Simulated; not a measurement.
# O2Pt2ZnCd, r2SCAN: a self-consistent calculation at fixed positions

Program: an electronic-structure code (development build), plane waves with its own PAW datasets. The cell is a stack of two films. It was generated, and needn't be a real material.

## Input

Lengths are in Å, energies in eV and positions fractional. Keys for the starting density, mixing and convergence are left out.

```yaml
crystal:
  lattice:
    - [2.847868, -0.007884, 0.000309]
    - [0.009169, -3.360017, -0.007618]
    - [0.000984, 0.020859, 8.964726]
  atoms:
    - { symbol: O, position: [0.177901, 0.049096, 0.160125] }
    - { symbol: O, position: [0.168241, 0.732894, 0.098677] }
    - { symbol: Pt, position: [0.757183, 0.476089, 0.371595] }
    - { symbol: Pt, position: [0.711354, 0.467534, 0.750783] }
    - { symbol: Zn, position: [0.209362, 0.975947, 0.913336] }
    - { symbol: Cd, position: [0.204449, 0.967372, 0.565765] }
kpoints:
  mp_grid: { grid: [6, 5, 2], shift: [0.0, 0.5, 0.0] }
magnetization:
  spin_polarized: false
scf:
  occupations: { method: fermi_dirac }
  lower_state_search: "off"
hamiltonian:
  pseudopotentials: { kind: paw }
  xc: r2scan
basis:
  ecutwfc: 500
```

## Result

- Free energy: -37798.2473 eV per cell, -6299.7079 eV per atom (its zero depends on the PAW datasets)
- Energy extrapolated to zero smearing: -37798.1948 eV per cell
- Valence electrons: 80
- k-points at the start of the run: 32
- Spin: not polarised

Electrons near each atom are the smooth valence density's integral over a sphere (radii in Å: O 0.95, Pt 1.40, Zn 1.40, Cd 1.40). The spheres may overlap, only waves up to 11 Å⁻¹ are summed, and the values aren't ionic charges.

| Atom | Electrons |
|---|---|
| O 1 | 6.10 |
| O 2 | 6.17 |
| Pt 3 | 16.82 |
| Pt 4 | 17.15 |
| Zn 5 | 11.67 |
| Cd 6 | 19.01 |

Long-wave Fourier components of the smooth valence density, as its integral over the cell times exp(-iG·r), in electrons:

| h k l | d, Å | Re | Im |
|---|---|---|---|
| 0 0 1 | 8.965 | -11.5 | 9.99 |
| 0 0 2 | 4.482 | 0.42 | 1.63 |
| 0 1 0 | 3.360 | 3.07 | 3.13 |
| 0 1 -1 | 3.151 | 3.71 | -1.07 |
| 0 1 1 | 3.142 | 4.91 | 6.13 |
| 0 0 3 | 2.988 | -2.60 | -1.75 |
| 1 0 0 | 2.848 | 7.55 | -7.29 |
| 1 0 1 | 2.714 | 1.93 | -9.94 |
| 1 0 -1 | 2.714 | -0.57 | -4.28 |
| 0 1 -2 | 2.694 | 15.0 | 20.9 |
| 0 1 2 | 2.683 | 24.5 | -8.40 |
| 1 0 2 | 2.404 | -11.1 | -22.2 |
| 1 0 -2 | 2.404 | 21.1 | -15.3 |
| 0 0 4 | 2.241 | -9.78 | -5.01 |

This state isn't known to be the ground state.
